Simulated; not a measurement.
# Ta2Se6Fe2, r2SCAN: a self-consistent calculation at fixed positions

Program: an electronic-structure code (development build), plane waves with its own PAW datasets. The cell is a known structure type with other elements put in, at an estimated volume. It was generated, and needn't be a real material.

## Input

Lengths are in Å, energies in eV and positions fractional. Keys for the starting density, mixing and convergence are left out.

```yaml
crystal:
  lattice:
    - [6.849694, 0.0, 0.0]
    - [0.0, 3.352253, 0.0]
    - [-3.024805, 0.0, 8.705631]
  atoms:
    - { symbol: Ta, position: [0.3339, 0.3443, 0.30055] }
    - { symbol: Ta, position: [0.6661, 0.8443, 0.69945] }
    - { symbol: Se, position: [0.9392, 0.362, 0.1864] }
    - { symbol: Se, position: [0.0608, 0.862, 0.8136] }
    - { symbol: Se, position: [0.4835, 0.863, 0.1588] }
    - { symbol: Se, position: [0.5165, 0.363, 0.8412] }
    - { symbol: Se, position: [0.7177, 0.367, 0.497] }
    - { symbol: Se, position: [0.2823, 0.867, 0.503] }
    - { symbol: Fe, position: [0.1151, 0.863, 0.0891] }
    - { symbol: Fe, position: [0.8849, 0.363, 0.9109] }
kpoints:
  mp_grid: { grid: [3, 5, 2], shift: [0.5, 0.5, 0.5] }
magnetization:
  spin_polarized: false
scf:
  occupations: { method: fermi_dirac }
  lower_state_search: "off"
hamiltonian:
  pseudopotentials: { kind: paw }
  xc: r2scan
basis:
  ecutwfc: 500
```

## Result

- Free energy: -61734.1925 eV per cell, -6173.4193 eV per atom (its zero depends on the PAW datasets)
- Energy extrapolated to zero smearing: -61734.0782 eV per cell
- Valence electrons: 154
- k-points at the start of the run: 9
- Spin: not polarised

Electrons near each atom are the smooth valence density's integral over a sphere (radii in Å: Ta 1.40, Se 1.40, Fe 1.40). The spheres may overlap, only waves up to 11 Å⁻¹ are summed, and the values aren't ionic charges.

| Atom | Electrons |
|---|---|
| Ta 1 | 11.36 |
| Ta 2 | 11.36 |
| Se 3 | 15.18 |
| Se 4 | 15.18 |
| Se 5 | 15.21 |
| Se 6 | 15.21 |
| Se 7 | 15.19 |
| Se 8 | 15.19 |
| Fe 9 | 16.15 |
| Fe 10 | 16.15 |

Long-wave Fourier components of the smooth valence density, as its integral over the cell times exp(-iG·r), in electrons:

| h k l | d, Å | Re | Im |
|---|---|---|---|
| 0 0 1 | 8.706 | 16.4 | 0.00 |
| 1 0 0 | 6.470 | 3.20 | 0.00 |
| 1 0 -1 | 6.271 | 42.9 | 0.00 |
| 1 0 1 | 4.530 | 3.06 | 0.00 |
| 0 0 2 | 4.353 | -5.63 | 0.00 |
| 1 0 -2 | 4.329 | 8.01 | 0.00 |
| 2 0 -1 | 3.421 | 27.3 | 0.00 |
| 2 0 0 | 3.235 | 13.7 | 0.00 |
| 1 0 2 | 3.163 | -0.47 | 0.00 |
| 2 0 -2 | 3.136 | -21.6 | 0.00 |
| 0 1 1 | 3.128 | -3.10 | 0.45 |
| 0 1 -1 | 3.128 | 3.10 | -0.45 |
| 1 0 -3 | 3.047 | 10.2 | 0.00 |
| 1 1 0 | 2.977 | 25.8 | -24.6 |

This state isn't known to be the ground state.
